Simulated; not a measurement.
# SnO3Ca2, a composed functional: a self-consistent calculation at fixed positions

Program: an electronic-structure code (development build), plane waves with its own PAW datasets. The cell is a known structure type with other elements put in, at an estimated volume. It was generated, and needn't be a real material.

## Input

Lengths are in Å, energies in eV and positions fractional. Keys for the starting density, mixing and convergence are left out.

```yaml
crystal:
  lattice:
    - [2.551817, 2.406275, 0.0]
    - [2.551817, -2.406275, 0.0]
    - [1.621045, 0.0, -11.333334]
  atoms:
    - { symbol: Sn, position: [0.702, 0.702, 0.495] }
    - { symbol: O, position: [0.183, 0.183, 0.503] }
    - { symbol: O, position: [0.837, 0.837, 0.323] }
    - { symbol: Ca, position: [0.312, 0.312, 0.273] }
    - { symbol: Ca, position: [0.182, 0.182, 0.719] }
    - { symbol: O, position: [0.718, 0.718, 0.662] }
kpoints:
  mp_grid: { grid: [5, 5, 2], shift: [0.5, 0.5, 0.0] }
magnetization:
  spin_polarized: false
scf:
  occupations: { method: cold, width: 0.0965 }
  lower_state_search: "off"
hamiltonian:
  pseudopotentials: { kind: paw }
  xc:
    exchange: { pbe: { weight: 1.0, kappa: 1.143, mu: 0.1959 } }
    correlation: pbe
basis:
  ecutwfc: 420
```

## Result

- Free energy: -11335.7523 eV per cell, -1889.2921 eV per atom (its zero depends on the PAW datasets)
- Energy extrapolated to zero smearing: -11335.7503 eV per cell
- Valence electrons: 52
- k-points at the start of the run: 18
- Spin: not polarised

Electrons near each atom are the smooth valence density's integral over a sphere (radii in Å: Sn 1.40, O 0.95, Ca 1.40). The spheres may overlap, only waves up to 11 Å⁻¹ are summed, and the values aren't ionic charges.

| Atom | Electrons |
|---|---|
| Sn 1 | 12.56 |
| O 2 | 5.57 |
| O 3 | 5.67 |
| Ca 4 | 8.41 |
| Ca 5 | 8.40 |
| O 6 | 5.70 |

Long-wave Fourier components of the smooth valence density, as its integral over the cell times exp(-iG·r), in electrons:

| h k l | d, Å | Re | Im |
|---|---|---|---|
| 0 0 1 | 11.333 | -28.1 | -0.65 |
| 0 0 2 | 5.667 | -3.77 | -0.79 |
| 0 0 3 | 3.778 | 2.27 | 1.34 |
| 0 1 0 | 3.485 | 1.11 | 1.80 |
| 1 0 0 | 3.485 | 1.11 | 1.80 |
| 0 1 1 | 3.426 | -0.19 | -4.70 |
| 1 0 1 | 3.426 | -0.19 | -4.70 |
| 0 1 -1 | 3.243 | 0.05 | -7.91 |
| 1 0 -1 | 3.243 | 0.05 | -7.91 |
| 0 1 2 | 3.107 | -2.03 | 10.1 |
| 1 0 2 | 3.107 | -2.03 | 10.1 |
| 0 1 -2 | 2.847 | -1.49 | 7.56 |
| 1 0 -2 | 2.847 | -1.49 | 7.56 |
| 0 0 4 | 2.833 | 16.6 | 0.81 |

This state isn't known to be the ground state.
